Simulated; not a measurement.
# HgGeCu2S4, r2SCAN: a self-consistent calculation at fixed positions

Program: an electronic-structure code (development build), plane waves with its own PAW datasets. The cell is a known structure type with other elements put in, then strained and with its atoms displaced. It was generated, and needn't be a real material.

## Input

Lengths are in Å, energies in eV and positions fractional. Keys for the starting density, mixing and convergence are left out.

```yaml
crystal:
  lattice:
    - [0.000339, 5.621529, -0.004944]
    - [5.624028, 0.000339, -0.001329]
    - [2.813478, 2.815745, -5.483081]
  atoms:
    - { symbol: Hg, position: [0.037071, 0.951292, 0.05439] }
    - { symbol: Ge, position: [0.456931, 0.491502, 0.028362] }
    - { symbol: Cu, position: [0.246131, 0.738068, 0.501101] }
    - { symbol: Cu, position: [0.772602, 0.238313, 0.507129] }
    - { symbol: S, position: [0.520429, 0.577823, 0.259863] }
    - { symbol: S, position: [0.426924, 0.904828, 0.728954] }
    - { symbol: S, position: [0.09784, 0.096983, 0.298533] }
    - { symbol: S, position: [0.812021, 0.4521, 0.713662] }
kpoints:
  mp_grid: { grid: [4, 4, 4], shift: [0.0, 0.0, 0.0] }
magnetization:
  spin_polarized: true
scf:
  occupations: { method: fermi_dirac, width: 0.1408 }
hamiltonian:
  pseudopotentials: { kind: paw }
  xc: r2scan
basis:
  ecutwfc: 500
```

## Result

- Free energy: -35017.2662 eV per cell, -4377.1583 eV per atom (its zero depends on the PAW datasets)
- Energy extrapolated to zero smearing: -35017.2555 eV per cell
- Valence electrons: 96
- k-points at the start of the run: 36
- Spin: collinear, with every site's spin moment under 0.01 μB

Electrons near each atom are the smooth valence density's integral over a sphere (radii in Å: Hg 1.40, Ge 1.40, Cu 1.40, S 1.32). The spheres may overlap, only waves up to 11 Å⁻¹ are summed, and the values aren't ionic charges.

| Atom | Electrons |
|---|---|
| Hg 1 | 18.63 |
| Ge 2 | 13.30 |
| Cu 3 | 18.54 |
| Cu 4 | 18.78 |
| S 5 | 5.62 |
| S 6 | 5.39 |
| S 7 | 5.57 |
| S 8 | 5.35 |

Long-wave Fourier components of the smooth valence density, as the integral over the cell of the density times exp(-iG·r), in electrons:

| h k l | d, Å | Re | Im |
|---|---|---|---|
| 0 0 1 | 5.480 | -10.1 | -6.79 |
| 1 0 1 | 5.005 | -6.01 | -11.0 |
| 0 1 1 | 5.005 | 3.62 | 1.47 |
| 0 1 0 | 5.003 | 3.07 | 5.09 |
| 1 0 0 | 4.998 | 4.42 | -6.93 |
| 1 1 1 | 3.976 | -5.72 | -6.07 |
| 1 -1 0 | 3.976 | -7.23 | -2.15 |
| 1 1 2 | 3.221 | 48.6 | 1.41 |
| 1 -1 1 | 3.219 | 50.3 | -24.3 |
| 1 -1 -1 | 3.217 | 48.7 | 8.68 |
| 1 1 0 | 3.216 | 54.1 | -5.38 |
| 1 0 2 | 3.066 | 5.59 | -8.70 |
| 0 1 2 | 3.064 | 3.03 | -0.98 |
| 0 1 -1 | 3.063 | 0.89 | 5.76 |

This state isn't known to be the ground state.
